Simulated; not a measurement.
# Y3Ga3Mg3, r2SCAN: a self-consistent calculation at fixed positions

Program: an electronic-structure code (development build), plane waves with its own PAW datasets. The cell is strained, with displaced atoms. It was generated, and needn't be a real material.

## Input

Lengths are in Å, energies in eV and positions fractional. Keys for the starting density, mixing and convergence are left out.

```yaml
crystal:
  lattice:
    - [3.606577, 6.105703, -0.069335]
    - [-3.600354, 6.10211, -0.064925]
    - [-0.002681, -0.04714, 4.353341]
  atoms:
    - { symbol: "Y", position: [0.580971, 0.461949, 0.554399] }
    - { symbol: "Y", position: [0.425024, 0.005043, 0.535056] }
    - { symbol: "Y", position: [0.022246, 0.542517, 0.561361] }
    - { symbol: Ga, position: [0.338563, 0.322803, 0.042679] }
    - { symbol: Ga, position: [0.695634, 0.663657, 0.949592] }
    - { symbol: Ga, position: [0.027739, 0.996116, 0.470339] }
    - { symbol: Mg, position: [0.222811, 0.772855, 0.921592] }
    - { symbol: Mg, position: [0.75256, 0.004537, 0.017216] }
    - { symbol: Mg, position: [0.03176, 0.214362, 0.008701] }
kpoints:
  mp_grid: { grid: [3, 3, 4], shift: [0.5, 0.0, 0.5] }
magnetization:
  spin_polarized: false
scf:
  occupations: { method: fermi_dirac, width: 0.0216 }
  lower_state_search: "off"
hamiltonian:
  pseudopotentials: { kind: paw }
  xc: r2scan
basis:
  ecutwfc: 500
```

## Result

- Free energy: -28732.3749 eV per cell, -3192.4861 eV per atom (its zero depends on the PAW datasets)
- Energy extrapolated to zero smearing: -28732.3749 eV per cell
- Valence electrons: 102
- k-points at the start of the run: 18
- Spin: not polarised

Electrons near each atom are the smooth valence density's integral over a sphere (radii in Å: Y 1.40, Ga 1.40, Mg 1.40). The spheres may overlap, only waves up to 11 Å⁻¹ are summed, and the values aren't ionic charges.

| Atom | Electrons |
|---|---|
| Y 1 | 8.90 |
| Y 2 | 8.90 |
| Y 3 | 8.92 |
| Ga 4 | 12.25 |
| Ga 5 | 12.36 |
| Ga 6 | 12.25 |
| Mg 7 | 9.16 |
| Mg 8 | 9.07 |
| Mg 9 | 9.20 |

Long-wave Fourier components of the smooth valence density, as the integral over the cell of the density times exp(-iG·r), in electrons:

| h k l | d, Å | Re | Im |
|---|---|---|---|
| 1 0 0 | 6.208 | 4.99 | -3.58 |
| 0 1 0 | 6.203 | 4.37 | -0.36 |
| 1 1 0 | 6.103 | -0.18 | -3.25 |
| 0 0 1 | 4.353 | 12.8 | 8.02 |
| 1 -1 0 | 3.603 | 18.5 | -0.84 |
| 1 0 -1 | 3.584 | -3.08 | 4.67 |
| 1 1 -1 | 3.581 | -13.4 | 4.57 |
| 0 1 -1 | 3.580 | 5.61 | 4.00 |
| 0 1 1 | 3.546 | -12.7 | -7.33 |
| 2 1 0 | 3.545 | 15.5 | -8.62 |
| 1 0 1 | 3.544 | -5.63 | 0.62 |
| 1 2 0 | 3.542 | 16.8 | 5.45 |
| 1 1 1 | 3.508 | -3.41 | 4.02 |
| 2 0 0 | 3.104 | 1.19 | -7.40 |

This state isn't known to be the ground state.
